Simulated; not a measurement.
# Rh3Cr3As3, PBE: a self-consistent calculation at fixed positions

Program: an electronic-structure code (development build), plane waves with its own PAW datasets. The cell is disordered. It was generated, and needn't be a real material.

## Input

Lengths are in Å, energies in eV and positions fractional. Keys for the starting density, mixing and convergence are left out.

```yaml
crystal:
  lattice:
    - [5.377506, 0.30198, 0.011535]
    - [0.506255, 5.671542, -0.355627]
    - [0.029352, 0.107598, 4.706266]
  atoms:
    - { symbol: Rh, position: [0.395723, 0.82126, 0.386541] }
    - { symbol: Rh, position: [0.128288, 0.68941, 0.809676] }
    - { symbol: Rh, position: [0.888302, 0.691133, 0.299829] }
    - { symbol: Cr, position: [0.441746, 0.405584, 0.112941] }
    - { symbol: Cr, position: [0.247781, 0.255308, 0.592241] }
    - { symbol: Cr, position: [0.724267, 0.13597, 0.451782] }
    - { symbol: As, position: [0.095439, 0.113116, 0.126203] }
    - { symbol: As, position: [0.688311, 0.544721, 0.723205] }
    - { symbol: As, position: [0.727146, 0.985749, 0.940096] }
kpoints:
  mp_grid: { grid: [4, 3, 4], shift: [0.0, 0.5, 0.5] }
magnetization:
  spin_polarized: false
scf:
  occupations: { method: fermi_dirac }
  lower_state_search: "off"
hamiltonian:
  pseudopotentials: { kind: paw }
  xc: pbe
basis:
  ecutwfc: 420
```

## Result

- Free energy: -43907.1762 eV per cell, -4878.5751 eV per atom (its zero depends on the PAW datasets)
- Energy extrapolated to zero smearing: -43906.9607 eV per cell
- Valence electrons: 138
- k-points at the start of the run: 24
- Spin: not polarised

Electrons near each atom are the smooth valence density's integral over a sphere (radii in Å: Rh 1.40, Cr 1.40, As 1.40). The spheres may overlap, only waves up to 11 Å⁻¹ are summed, and the values aren't ionic charges.

| Atom | Electrons |
|---|---|
| Rh 1 | 16.30 |
| Rh 2 | 16.30 |
| Rh 3 | 16.31 |
| Cr 4 | 13.33 |
| Cr 5 | 13.23 |
| Cr 6 | 13.55 |
| As 7 | 14.33 |
| As 8 | 14.19 |
| As 9 | 14.35 |

Long-wave Fourier components of the smooth valence density, as its integral over the cell times exp(-iG·r), in electrons:

| h k l | d, Å | Re | Im |
|---|---|---|---|
| 0 1 0 | 5.641 | 3.43 | 8.58 |
| 1 0 0 | 5.329 | 0.44 | 3.01 |
| 0 0 1 | 4.703 | -3.61 | -6.16 |
| 1 1 0 | 4.188 | 0.55 | 11.7 |
| 0 1 -1 | 3.687 | 2.43 | 12.2 |
| 1 -1 0 | 3.621 | 10.8 | -3.38 |
| 1 0 1 | 3.554 | 5.78 | 1.08 |
| 0 1 1 | 3.542 | -0.73 | -13.0 |
| 1 0 -1 | 3.500 | 8.74 | -0.82 |
| 1 1 -1 | 3.156 | 13.7 | 13.4 |
| 1 1 1 | 3.100 | 3.89 | 12.5 |
| 1 -1 1 | 2.922 | 16.3 | -3.08 |
| 0 2 0 | 2.820 | -8.99 | -18.8 |
| 1 -1 -1 | 2.820 | 12.1 | 8.36 |

This state isn't known to be the ground state.
